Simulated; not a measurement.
# Ga2Ag2Ba, PBEsol: a self-consistent calculation at fixed positions

Program: an electronic-structure code (development build), plane waves with its own PAW datasets. The cell is a known structure type with other elements put in, at an estimated volume. It was generated, and needn't be a real material.

## Input

Lengths are in Å, energies in eV and positions fractional. Keys for the starting density, mixing and convergence are left out.

```yaml
crystal:
  lattice:
    - [0.0, 4.622972, 0.0]
    - [4.622972, 0.0, 0.0]
    - [2.311486, 2.311486, -5.39515]
  atoms:
    - { symbol: Ga, position: [0.38, 0.38, 0.24] }
    - { symbol: Ga, position: [0.62, 0.62, 0.76] }
    - { symbol: Ag, position: [0.75, 0.25, 0.5] }
    - { symbol: Ag, position: [0.25, 0.75, 0.5] }
    - { symbol: Ba, position: [0.0, 0.0, 0.0] }
kpoints:
  mp_grid: { grid: [4, 4, 4], shift: [0.0, 0.0, 0.5] }
magnetization:
  spin_polarized: false
scf:
  occupations: { method: fermi_dirac }
  lower_state_search: "off"
hamiltonian:
  pseudopotentials: { kind: paw }
  xc: pbesol
basis:
  ecutwfc: 420
```

## Result

- Free energy: -28395.0302 eV per cell, -5679.0060 eV per atom (its zero depends on the PAW datasets)
- Energy extrapolated to zero smearing: -28394.9655 eV per cell
- Valence electrons: 74
- k-points at the start of the run: 11
- Spin: not polarised

Electrons near each atom are the smooth valence density's integral over a sphere (radii in Å: Ga 1.40, Ag 1.40, Ba 1.40). The spheres may overlap, only waves up to 11 Å⁻¹ are summed, and the values aren't ionic charges.

| Atom | Electrons |
|---|---|
| Ga 1 | 12.01 |
| Ga 2 | 12.01 |
| Ag 3 | 18.10 |
| Ag 4 | 18.10 |
| Ba 5 | 7.35 |

Long-wave Fourier components of the smooth valence density, as its integral over the cell times exp(-iG·r), in electrons:

| h k l | d, Å | Re | Im |
|---|---|---|---|
| 0 0 1 | 5.395 | -24.9 | 0.00 |
| 0 1 0 | 4.249 | -9.94 | 0.00 |
| 0 1 1 | 4.249 | -9.94 | 0.00 |
| 1 0 0 | 4.249 | -9.94 | 0.00 |
| 1 0 1 | 4.249 | -9.94 | 0.00 |
| 1 1 1 | 3.269 | -3.82 | 0.00 |
| 1 -1 0 | 3.269 | -3.82 | 0.00 |
| 0 1 2 | 2.839 | 14.2 | 0.00 |
| 0 1 -1 | 2.839 | 14.2 | 0.00 |
| 1 0 2 | 2.839 | 14.2 | 0.00 |
| 1 0 -1 | 2.839 | 14.2 | 0.00 |
| 1 1 0 | 2.796 | 27.9 | 0.00 |
| 1 1 2 | 2.796 | 27.9 | 0.00 |
| 1 -1 1 | 2.796 | 27.9 | 0.00 |

This state isn't known to be the ground state.
